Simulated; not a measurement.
# Bi8O12, r2SCAN: a self-consistent calculation at fixed positions

Program: an electronic-structure code (development build), plane waves with its own PAW datasets. The cell is strained, with displaced atoms. It was generated, and needn't be a real material.

## Input

Lengths are in Å, energies in eV and positions fractional. Keys for the starting density, mixing and convergence are left out.

```yaml
crystal:
  lattice:
    - [5.278266, 0.109771, -5.606266]
    - [0.110077, 5.354791, 0.000305]
    - [5.282525, 0.110382, 5.610525]
  atoms:
    - { symbol: Bi, position: [0.99641, 0.493673, 0.502621] }
    - { symbol: Bi, position: [0.491857, 0.497904, 0.007404] }
    - { symbol: Bi, position: [0.252944, 0.002009, 0.242828] }
    - { symbol: Bi, position: [0.747622, 0.998021, 0.748651] }
    - { symbol: Bi, position: [0.250971, 0.990503, 0.745702] }
    - { symbol: Bi, position: [0.746844, 0.997582, 0.248438] }
    - { symbol: Bi, position: [0.008516, 0.501311, 0.00754] }
    - { symbol: Bi, position: [0.501486, 0.480765, 0.486056] }
    - { symbol: O, position: [0.245348, 0.759044, 0.998382] }
    - { symbol: O, position: [0.75649, 0.749971, 0.502377] }
    - { symbol: O, position: [0.013191, 0.753316, 0.252043] }
    - { symbol: O, position: [0.498131, 0.746834, 0.752111] }
    - { symbol: O, position: [0.998947, 0.247569, 0.754319] }
    - { symbol: O, position: [0.500921, 0.261774, 0.249343] }
    - { symbol: O, position: [0.259574, 0.248371, 0.006196] }
    - { symbol: O, position: [0.751872, 0.234817, 0.494829] }
    - { symbol: O, position: [0.253912, 0.25789, 0.501658] }
    - { symbol: O, position: [0.745749, 0.245357, 0.00689] }
    - { symbol: O, position: [0.26947, 0.754904, 0.503118] }
    - { symbol: O, position: [0.755801, 0.735154, 0.996007] }
kpoints:
  mp_grid: { grid: [3, 4, 3], shift: [0.0, 0.5, 0.0] }
magnetization:
  spin_polarized: false
scf:
  occupations: { method: methfessel_paxton, width: 0.2339 }
  lower_state_search: "off"
hamiltonian:
  pseudopotentials: { kind: paw }
  xc: r2scan
basis:
  ecutwfc: 500
```

## Result

- Free energy: -106096.0947 eV per cell, -5304.8047 eV per atom (its zero depends on the PAW datasets)
- Energy extrapolated to zero smearing: -106096.0972 eV per cell
- Valence electrons: 192
- k-points at the start of the run: 18
- Spin: not polarised

Electrons near each atom are the smooth valence density's integral over a sphere (radii in Å: Bi 1.40, O 0.95). The spheres may overlap, only waves up to 11 Å⁻¹ are summed, and the values aren't ionic charges.

| Atom | Electrons |
|---|---|
| Bi 1 | 12.66 |
| Bi 2 | 12.71 |
| Bi 3 | 12.69 |
| Bi 4 | 12.64 |
| Bi 5 | 12.68 |
| Bi 6 | 12.68 |
| Bi 7 | 12.66 |
| Bi 8 | 12.71 |
| O 9 | 5.71 |
| O 10 | 5.67 |
| O 11 | 5.67 |
| O 12 | 5.65 |
| O 13 | 5.66 |
| O 14 | 5.75 |
| O 15 | 5.71 |
| O 16 | 5.70 |
| O 17 | 5.68 |
| O 18 | 5.66 |
| O 19 | 5.66 |
| O 20 | 5.66 |

Long-wave Fourier components of the smooth valence density, as the integral over the cell of the density times exp(-iG·r), in electrons:

| h k l | d, Å | Re | Im |
|---|---|---|---|
| 0 0 1 | 7.689 | 0.45 | -2.36 |
| 1 0 0 | 7.684 | -1.48 | -1.36 |
| 1 0 -1 | 5.608 | 0.61 | -3.22 |
| 0 1 0 | 5.351 | 0.19 | -0.98 |
| 1 0 1 | 5.277 | 0.10 | -0.33 |
| 0 1 1 | 4.456 | -2.02 | 3.31 |
| 1 1 0 | 4.455 | 0.71 | 2.09 |
| 0 1 -1 | 4.331 | 1.42 | -0.57 |
| 1 -1 0 | 4.331 | -0.77 | -0.72 |
| 1 -1 -1 | 3.872 | 21.0 | 0.82 |
| 1 1 -1 | 3.872 | -21.0 | 1.21 |
| 0 0 2 | 3.845 | 20.6 | -2.31 |
| 2 0 0 | 3.842 | -20.8 | 1.69 |
| 1 1 1 | 3.838 | 21.1 | -0.82 |

This state isn't known to be the ground state.
